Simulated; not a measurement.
# SrBr, PBE: a self-consistent calculation at fixed positions

Program: an electronic-structure code (development build), plane waves with its own PAW datasets. The system is an isolated atom, molecule or cluster in a periodic box.

## Input

Lengths are in Å, energies in eV and positions fractional. Keys for the starting density, mixing and convergence are left out.

```yaml
crystal:
  lattice:
    - [12.397027, 0.0, 0.0]
    - [0.0, 12.397027, 0.0]
    - [0.0, 0.0, 12.397027]
  atoms:
    - { symbol: Sr, position: [0.5, 0.5, 0.361679385], spin: -0.69 }
    - { symbol: Br, position: [0.5, 0.5, 0.638320615], spin: 0.0 }
kpoints:
  mp_grid: { grid: [1, 1, 1], shift: [0.0, 0.0, 0.0] }
magnetization:
  spin_polarized: true
scf:
  occupations: { method: fermi_dirac, width: 0.0895 }
hamiltonian:
  pseudopotentials: { kind: paw }
  xc: pbe
basis:
  ecutwfc: 420
```

## Result

- Free energy: -6327.5392 eV per cell, -3163.7696 eV per atom (its zero depends on the PAW datasets)
- Valence electrons: 17
- Spin: collinear
- Total spin moment of the cell: about -1.0 μB

Electrons near each atom are the smooth valence density's integral over a sphere (radii in Å: Sr 1.40, Br 1.40). The spheres may overlap, only waves up to 11 Å⁻¹ are summed, and the values aren't ionic charges. The spin moments are the program's own, from other spheres that don't overlap.

| Atom | Electrons | Spin moment, μB |
|---|---|---|
| Sr 1 | 7.86 | -0.17 |
| Br 2 | 5.98 | -0.04 |

Long-wave Fourier components of the smooth valence density, as its integral over the cell times exp(-iG·r), in electrons:

| h k l | d, Å | Re | Im |
|---|---|---|---|
| 0 0 1 | 12.397 | -10.3 | -1.32 |
| 0 1 0 | 12.397 | -16.0 | 0.00 |
| 1 0 0 | 12.397 | -16.0 | 0.00 |
| 0 1 1 | 8.766 | 9.78 | 1.29 |
| 0 1 -1 | 8.766 | 9.78 | -1.29 |
| 1 0 1 | 8.766 | 9.78 | 1.29 |
| 1 0 -1 | 8.766 | 9.78 | -1.29 |
| 1 1 0 | 8.766 | 15.1 | 0.00 |
| 1 -1 0 | 8.766 | 15.1 | 0.00 |
| 1 1 1 | 7.157 | -9.27 | -1.27 |
| 1 1 -1 | 7.157 | -9.27 | 1.27 |
| 1 -1 1 | 7.157 | -9.27 | -1.27 |
| 1 -1 -1 | 7.157 | -9.27 | 1.27 |
| 0 0 2 | 6.199 | -2.24 | 1.43 |

This state isn't known to be the ground state.
